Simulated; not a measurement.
# Os2Si2Sm, PBE: a self-consistent calculation at fixed positions

Program: an electronic-structure code (development build), plane waves with its own PAW datasets. The cell matches entry 1538223 of the Crystallography Open Database, at 0.998 times its volume per atom.

## Input

Lengths are in Å, energies in eV and positions fractional. Keys for the starting density, mixing and convergence are left out.

```yaml
crystal:
  lattice:
    - [0.0, 4.146739, 0.0]
    - [4.146739, 0.0, 0.0]
    - [2.073369, 2.073369, -4.903426]
  atoms:
    - { symbol: Os, position: [0.75, 0.25, 0.5] }
    - { symbol: Os, position: [0.25, 0.75, 0.5] }
    - { symbol: Si, position: [0.375, 0.375, 0.25] }
    - { symbol: Si, position: [0.625, 0.625, 0.75] }
    - { symbol: Sm, position: [0.0, 0.0, 0.0] }
kpoints:
  mp_grid: { grid: [5, 5, 4], shift: [0.0, 0.0, 0.0] }
magnetization:
  spin_polarized: false
scf:
  occupations: { method: fermi_dirac }
  lower_state_search: "off"
hamiltonian:
  pseudopotentials: { kind: paw }
  xc: pbe
basis:
  ecutwfc: 420
```

## Result

- Free energy: -32284.2037 eV per cell, -6456.8407 eV per atom (its zero depends on the PAW datasets)
- Energy extrapolated to zero smearing: -32283.8380 eV per cell
- Valence electrons: 56
- k-points at the start of the run: 33
- Spin: not polarised

Electrons near each atom are the smooth valence density's integral over a sphere (radii in Å: Os 1.40, Si 1.40, Sm 1.40). The spheres may overlap, only waves up to 11 Å⁻¹ are summed, and the values aren't ionic charges.

| Atom | Electrons |
|---|---|
| Os 1 | 15.10 |
| Os 2 | 15.10 |
| Si 3 | 4.08 |
| Si 4 | 4.08 |
| Sm 5 | 13.72 |

Long-wave Fourier components of the smooth valence density, as its integral over the cell times exp(-iG·r), in electrons:

| h k l | d, Å | Re | Im |
|---|---|---|---|
| 0 0 1 | 4.903 | -13.4 | 0.00 |
| 0 1 0 | 3.819 | 8.00 | 0.00 |
| 0 1 1 | 3.819 | 8.00 | 0.00 |
| 1 0 0 | 3.819 | 8.00 | 0.00 |
| 1 0 1 | 3.819 | 8.00 | 0.00 |
| 1 1 1 | 2.932 | -7.30 | 0.00 |
| 1 -1 0 | 2.932 | -7.29 | 0.00 |
| 0 1 2 | 2.567 | 8.19 | 0.00 |
| 1 0 2 | 2.567 | 8.19 | 0.00 |
| 0 1 -1 | 2.567 | 8.19 | 0.00 |
| 1 0 -1 | 2.567 | 8.19 | 0.00 |
| 1 -1 1 | 2.517 | 21.8 | 0.00 |
| 1 -1 -1 | 2.517 | 21.8 | 0.00 |
| 1 1 0 | 2.517 | 21.8 | 0.00 |

This state isn't known to be the ground state.
